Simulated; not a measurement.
# Mn2ZnWS4, revPBE +U: a self-consistent calculation at fixed positions

Program: an electronic-structure code (development build), plane waves with its own PAW datasets. The cell is a known structure type with other elements put in, at an estimated volume. It was generated, and needn't be a real material.

## Input

Lengths are in Å, energies in eV and positions fractional. Keys for the starting density, mixing and convergence are left out.

```yaml
crystal:
  lattice:
    - [0.0, 5.34364521, 0.0]
    - [5.34364521, 0.0, 0.0]
    - [2.6718221, 2.6718221, -5.33440127]
  atoms:
    - { symbol: Mn, position: [0.0, 0.0, 0.0] }
    - { symbol: Mn, position: [0.75, 0.25, 0.5] }
    - { symbol: Zn, position: [0.25, 0.75, 0.5] }
    - { symbol: W, position: [0.5, 0.5, 0.0] }
    - { symbol: S, position: [0.37161, 0.88441, 0.74358] }
    - { symbol: S, position: [0.11559, 0.11519, 0.25642] }
    - { symbol: S, position: [0.88481, 0.37201, 0.74358] }
    - { symbol: S, position: [0.62799, 0.62839, 0.25642] }
kpoints:
  mp_grid: { grid: [4, 4, 4], shift: [0.0, 0.0, 0.0] }
magnetization:
  spin_polarized: false
scf:
  occupations: { method: fermi_dirac }
  lower_state_search: "off"
hamiltonian:
  pseudopotentials: { kind: paw }
  xc: revpbe
  hubbard:
    projectors: all-electron-ortho-atomic
    sites: [{ species: Mn, l: d, u_eff: 6.51 }]
basis:
  ecutwfc: 420
```

## Result

- Free energy: -25129.2468 eV per cell, -3141.1559 eV per atom (its zero depends on the PAW datasets)
- Energy extrapolated to zero smearing: -25129.1643 eV per cell
- Valence electrons: 80
- k-points at the start of the run: 14
- Spin: not polarised

Electrons near each atom are the smooth valence density's integral over a sphere (radii in Å: Mn 1.40, Zn 1.40, W 1.40, S 1.32). The spheres may overlap, only waves up to 11 Å⁻¹ are summed, and the values aren't ionic charges.

| Atom | Electrons |
|---|---|
| Mn 1 | 14.63 |
| Mn 2 | 14.61 |
| Zn 3 | 11.62 |
| W 4 | 12.45 |
| S 5 | 5.63 |
| S 6 | 5.63 |
| S 7 | 5.63 |
| S 8 | 5.63 |

Eigenvalues of the Hubbard occupation matrices (for one spin):

- Mn 1 3d: 0.12 0.43 0.43 0.96 0.98
- Mn 2 3d: 0.12 0.12 0.76 0.96 0.98

Long-wave Fourier components of the smooth valence density, as its integral over the cell times exp(-iG·r), in electrons:

| h k l | d, Å | Re | Im |
|---|---|---|---|
| 0 0 1 | 5.334 | -0.09 | 0.00 |
| 0 1 0 | 4.778 | 2.66 | -2.56 |
| 0 1 1 | 4.778 | 2.66 | 2.56 |
| 1 0 0 | 4.778 | 2.66 | 2.56 |
| 1 0 1 | 4.778 | 2.66 | -2.56 |
| 1 1 1 | 3.779 | -0.26 | 0.00 |
| 1 -1 0 | 3.779 | -0.26 | 0.00 |
| 1 1 0 | 3.083 | 37.2 | -11.1 |
| 1 1 2 | 3.083 | 37.2 | 11.1 |
| 1 -1 1 | 3.083 | 37.2 | -11.1 |
| 1 -1 -1 | 3.083 | 37.2 | 11.1 |
| 0 1 2 | 2.961 | 2.80 | -2.06 |
| 0 1 -1 | 2.961 | 2.80 | 2.06 |
| 1 0 2 | 2.961 | 2.80 | 2.06 |

A later search on this cell and these settings reached a lower state, so the state above isn't the ground state.
